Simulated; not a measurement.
# OsTe, a composed functional: a self-consistent calculation at fixed positions

Program: an electronic-structure code (development build), plane waves with its own PAW datasets. The cell is a known structure type with other elements put in, at an estimated volume. It was generated, and needn't be a real material.

## Input

Lengths are in Å, energies in eV and positions fractional. Keys for the starting density, mixing and convergence are left out.

```yaml
crystal:
  lattice:
    - [0.0, 3.001459, 3.001459]
    - [3.001459, 0.0, 3.001459]
    - [3.001459, 3.001459, 0.0]
  atoms:
    - { symbol: Os, position: [0.0, 0.0, 0.0] }
    - { symbol: Te, position: [0.5, 0.5, 0.5] }
kpoints:
  mp_grid: { grid: [5, 5, 5], shift: [0.0, 0.0, 0.0] }
magnetization:
  spin_polarized: false
scf:
  occupations: { method: gaussian, width: 0.1466 }
  lower_state_search: "off"
hamiltonian:
  pseudopotentials: { kind: paw }
  xc:
    exchange: { pbe: { weight: 1.0, kappa: 0.872, mu: 0.2046 } }
    correlation: pbesol
basis:
  ecutwfc: 420
```

## Result

- Free energy: -18353.4060 eV per cell, -9176.7030 eV per atom (its zero depends on the PAW datasets)
- Energy extrapolated to zero smearing: -18353.3809 eV per cell
- Valence electrons: 32
- k-points at the start of the run: 10
- Spin: not polarised

Electrons near each atom are the smooth valence density's integral over a sphere (radii in Å: Os 1.40, Te 1.40). The spheres may overlap, only waves up to 11 Å⁻¹ are summed, and the values aren't ionic charges.

| Atom | Electrons |
|---|---|
| Os 1 | 14.40 |
| Te 2 | 13.92 |

Long-wave Fourier components of the smooth valence density, as its integral over the cell times exp(-iG·r), in electrons:

| h k l | d, Å | Re | Im |
|---|---|---|---|
| 0 1 0 | 3.466 | -0.09 | 0.00 |
| 1 0 0 | 3.466 | -0.09 | 0.00 |
| 0 0 1 | 3.466 | -0.09 | 0.00 |
| 1 1 1 | 3.466 | -0.09 | 0.00 |
| 0 1 1 | 3.002 | 18.3 | 0.00 |
| 1 0 1 | 3.002 | 18.3 | 0.00 |
| 1 1 0 | 3.002 | 18.3 | 0.00 |
| 0 1 -1 | 2.122 | 12.2 | 0.00 |
| 1 0 -1 | 2.122 | 12.2 | 0.00 |
| 1 1 2 | 2.122 | 12.2 | 0.00 |
| 1 2 1 | 2.122 | 12.2 | 0.00 |
| 1 -1 0 | 2.122 | 12.2 | 0.00 |
| 2 1 1 | 2.122 | 12.2 | 0.00 |
| 0 2 1 | 1.810 | -1.01 | 0.00 |

This state isn't known to be the ground state.
